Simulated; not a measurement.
# Cs2Sm2Hg2Se6P, PBE: a self-consistent calculation at fixed positions

Program: an electronic-structure code (development build), plane waves with its own PAW datasets. The cell is a crystal's, with a point defect. It was generated, and needn't be a real material.

## Input

Lengths are in Å, energies in eV and positions fractional. Keys for the starting density, mixing and convergence are left out.

```yaml
crystal:
  lattice:
    - [4.220367, -0.003606, -0.016101]
    - [2.11685, -7.765534, -0.018361]
    - [0.041779, -0.014472, -10.969779]
  atoms:
    - { symbol: Cs, position: [0.713843, 0.512287, 0.743302] }
    - { symbol: Cs, position: [0.264626, 0.492478, 0.250065] }
    - { symbol: Sm, position: [0.006455, 0.999454, 0.006243] }
    - { symbol: Sm, position: [0.036658, 0.022876, 0.484767] }
    - { symbol: Hg, position: [0.396997, 0.088826, 0.728861] }
    - { symbol: Hg, position: [0.52425, 0.914174, 0.25388] }
    - { symbol: Se, position: [0.411006, 0.222645, 0.940145] }
    - { symbol: Se, position: [0.558655, 0.759031, 0.455068] }
    - { symbol: Se, position: [0.611128, 0.739709, 0.049088] }
    - { symbol: Se, position: [0.35865, 0.249753, 0.539181] }
    - { symbol: Se, position: [0.071644, 0.878715, 0.759435] }
    - { symbol: Se, position: [0.924423, 0.101724, 0.253426] }
    - { symbol: P, position: [0.182882, 0.636358, 0.499396] }
kpoints:
  mp_grid: { grid: [5, 3, 2], shift: [0.5, 0.5, 0.0] }
magnetization:
  spin_polarized: false
scf:
  occupations: { method: fermi_dirac }
  lower_state_search: "off"
hamiltonian:
  pseudopotentials: { kind: paw }
  xc: pbe
basis:
  ecutwfc: 420
```

## Result

- Free energy: -89028.4591 eV per cell, -6848.3430 eV per atom (its zero depends on the PAW datasets)
- Energy extrapolated to zero smearing: -89027.6775 eV per cell
- Valence electrons: 191
- k-points at the start of the run: 16
- Spin: not polarised

Electrons near each atom are the smooth valence density's integral over a sphere (radii in Å: Cs 1.40, Sm 1.40, Hg 1.40, Se 1.40, P 1.39). The spheres may overlap, only waves up to 11 Å⁻¹ are summed, and the values aren't ionic charges.

| Atom | Electrons |
|---|---|
| Cs 1 | 6.71 |
| Cs 2 | 6.72 |
| Sm 3 | 13.73 |
| Sm 4 | 13.94 |
| Hg 5 | 18.80 |
| Hg 6 | 18.82 |
| Se 7 | 15.12 |
| Se 8 | 15.40 |
| Se 9 | 15.02 |
| Se 10 | 15.20 |
| Se 11 | 15.11 |
| Se 12 | 15.26 |
| P 13 | 4.65 |

Long-wave Fourier components of the smooth valence density, as its integral over the cell times exp(-iG·r), in electrons:

| h k l | d, Å | Re | Im |
|---|---|---|---|
| 0 0 1 | 10.970 | -8.00 | -1.73 |
| 0 1 0 | 7.764 | 67.6 | 2.76 |
| 0 1 1 | 6.345 | 17.6 | -0.76 |
| 0 1 -1 | 6.329 | -14.3 | 3.67 |
| 0 0 2 | 5.485 | 1.34 | 1.88 |
| 0 1 2 | 4.485 | -13.4 | 2.99 |
| 0 1 -2 | 4.474 | -14.2 | -2.89 |
| 1 1 0 | 4.074 | -12.3 | -11.3 |
| 1 0 0 | 4.071 | -23.5 | -16.4 |
| 0 2 0 | 3.882 | -2.09 | -10.1 |
| 1 1 1 | 3.829 | -11.5 | 0.09 |
| 1 0 1 | 3.825 | 22.9 | 13.0 |
| 1 1 -1 | 3.809 | 15.0 | 8.04 |
| 1 0 -1 | 3.808 | -20.3 | 10.3 |

This state isn't known to be the ground state.
